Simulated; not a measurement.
# Pb2Ni3S2, r2SCAN with spin-orbit coupling: a self-consistent calculation at fixed positions

Program: an electronic-structure code (development build), plane waves with its own PAW datasets. The cell matches entry 9000048 of the Crystallography Open Database, at 1.048 times its volume per atom.

## Input

Lengths are in Å, energies in eV and positions fractional. Keys for the starting density, mixing and convergence are left out.

```yaml
crystal:
  lattice:
    - [2.832338, -1.635249, -4.625184]
    - [0.0, 3.270507, -4.625184]
    - [2.832338, 1.635249, 4.625184]
  atoms:
    - { symbol: Pb, position: [0.0, 0.0, 0.0] }
    - { symbol: Pb, position: [0.5, 0.5, 0.5] }
    - { symbol: Ni, position: [0.5, 0.0, 0.5], spin: 2, spin_axis: [0.5, -0.28867, -0.8165] }
    - { symbol: Ni, position: [0.0, 0.5, 0.5], spin: 2, spin_axis: [0.5, -0.28867, -0.8165] }
    - { symbol: Ni, position: [0.0, 0.0, 0.5], spin: 2, spin_axis: [0.5, -0.28867, -0.8165] }
    - { symbol: S, position: [0.285, 0.285, 0.855] }
    - { symbol: S, position: [0.715, 0.715, 0.145] }
kpoints:
  mp_grid: { grid: [4, 4, 4], shift: [0.0, 0.0, 0.0] }
magnetization:
  noncollinear: true
  spin_orbit: true
scf:
  occupations: { method: fermi_dirac }
hamiltonian:
  pseudopotentials: { kind: paw_fr }
  xc: r2scan
basis:
  ecutwfc: 500
```

## Result

- Free energy: -43119.2169 eV per cell, -6159.8881 eV per atom (its zero depends on the PAW datasets)
- Energy extrapolated to zero smearing: -43119.1535 eV per cell
- Valence electrons: 94
- k-points at the start of the run: 36
- Spin: spinor wavefunctions
- Total spin moment of the cell: about (0.1, 0.0, -0.1) μB

Electrons near each atom are the smooth valence density's integral over a sphere (radii in Å: Pb 1.40, Ni 1.38, S 1.32). The spheres may overlap, only waves up to 11 Å⁻¹ are summed, and the values aren't ionic charges. The spin moments are the program's own, under a smooth weight round each atom that overlaps its neighbours', so an atom can show some of a neighbour's spin and they needn't add up to the total.

| Atom | Electrons | Spin moment (x, y, z), μB |
|---|---|---|
| Pb 1 | 11.97 | 0.00, 0.00, 0.00 |
| Pb 2 | 12.00 | 0.00, 0.00, 0.00 |
| Ni 3 | 17.62 | 0.02, -0.01, -0.03 |
| Ni 4 | 17.62 | 0.02, -0.01, -0.03 |
| Ni 5 | 17.62 | 0.02, -0.01, -0.03 |
| S 6 | 5.36 | 0.00, 0.00, 0.00 |
| S 7 | 5.36 | 0.00, 0.00, 0.00 |

Long-wave Fourier components of the smooth valence density, as its integral over the cell times exp(-iG·r), in electrons:

| h k l | d, Å | Re | Im |
|---|---|---|---|
| 0 1 0 | 4.625 | 14.0 | 0.00 |
| 0 0 1 | 4.625 | -42.3 | 0.00 |
| 1 0 0 | 4.625 | 14.0 | 0.00 |
| 1 1 -1 | 4.625 | 14.0 | 0.00 |
| 1 1 0 | 4.005 | -3.01 | 0.00 |
| 0 1 -1 | 4.005 | -3.01 | 0.00 |
| 1 0 -1 | 4.005 | -3.01 | 0.00 |
| 0 1 1 | 2.832 | 3.76 | 0.00 |
| 1 -1 0 | 2.832 | 5.42 | 0.00 |
| 1 0 1 | 2.832 | 3.76 | 0.00 |
| 1 2 -1 | 2.832 | 5.42 | 0.00 |
| 1 1 -2 | 2.832 | 3.76 | 0.00 |
| 2 1 -1 | 2.832 | 5.42 | 0.00 |
| 1 -1 -1 | 2.415 | 14.1 | 0.00 |

This state isn't known to be the ground state.
